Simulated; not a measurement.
# ErRh2Si2, PBE: a self-consistent calculation at fixed positions

Program: an electronic-structure code (development build), plane waves with its own PAW datasets. The cell is a known structure type with other elements put in, at an estimated volume. It was generated, and needn't be a real material.

## Input

Lengths are in Å, energies in eV and positions fractional. Keys for the starting density, mixing and convergence are left out.

```yaml
crystal:
  lattice:
    - [0.0, 4.04476813, 0.0]
    - [4.04476813, 0.0, 0.0]
    - [2.02238407, 2.02238407, -4.98166396]
  atoms:
    - { symbol: Er, position: [0.0, 0.0, 0.0] }
    - { symbol: Rh, position: [0.75, 0.25, 0.5] }
    - { symbol: Rh, position: [0.25, 0.75, 0.5] }
    - { symbol: Si, position: [0.377, 0.377, 0.246] }
    - { symbol: Si, position: [0.623, 0.623, 0.754] }
kpoints:
  mp_grid: { grid: [5, 5, 4], shift: [0.5, 0.5, 0.0] }
magnetization:
  spin_polarized: true
scf:
  occupations: { method: fermi_dirac }
hamiltonian:
  pseudopotentials: { kind: paw }
  xc: pbe
basis:
  ecutwfc: 420
```

## Result

- Free energy: -26170.0464 eV per cell, -5234.0093 eV per atom (its zero depends on the PAW datasets)
- Energy extrapolated to zero smearing: -26169.9655 eV per cell
- Valence electrons: 64
- k-points at the start of the run: 51 (the crystal's symmetry wasn't imposed)
- Spin: collinear
- Total spin moment of the cell: about 2.6 μB

Electrons near each atom are the smooth valence density's integral over a sphere (radii in Å: Er 1.40, Rh 1.40, Si 1.40). The spheres may overlap, only waves up to 11 Å⁻¹ are summed, and the values aren't ionic charges. The spin moments are the program's own, from other spheres that don't overlap.

| Atom | Electrons | Spin moment, μB |
|---|---|---|
| Er 1 | 19.92 | 2.59 |
| Rh 2 | 16.59 | 0.00 |
| Rh 3 | 16.59 | 0.00 |
| Si 4 | 3.91 | 0.00 |
| Si 5 | 3.91 | 0.00 |

Long-wave Fourier components of the smooth valence density, as its integral over the cell times exp(-iG·r), in electrons:

| h k l | d, Å | Re | Im |
|---|---|---|---|
| 0 0 1 | 4.982 | -9.96 | 0.00 |
| 0 1 1 | 3.748 | 13.9 | 0.00 |
| 1 0 1 | 3.748 | 13.9 | 0.00 |
| 0 1 0 | 3.748 | 13.9 | 0.00 |
| 1 0 0 | 3.748 | 13.9 | 0.00 |
| 1 1 1 | 2.860 | -4.71 | 0.00 |
| 1 -1 0 | 2.860 | -4.71 | 0.00 |
| 0 1 2 | 2.567 | 13.8 | 0.00 |
| 1 0 2 | 2.567 | 13.8 | 0.00 |
| 0 1 -1 | 2.567 | 13.8 | 0.00 |
| 1 0 -1 | 2.567 | 13.8 | 0.00 |
| 0 0 2 | 2.491 | 29.2 | 0.00 |
| 1 1 2 | 2.480 | 30.3 | 0.00 |
| 1 -1 1 | 2.480 | 30.3 | 0.00 |

This state isn't known to be the ground state. An open f shell has many self-consistent states, and a run often ends in a higher one.
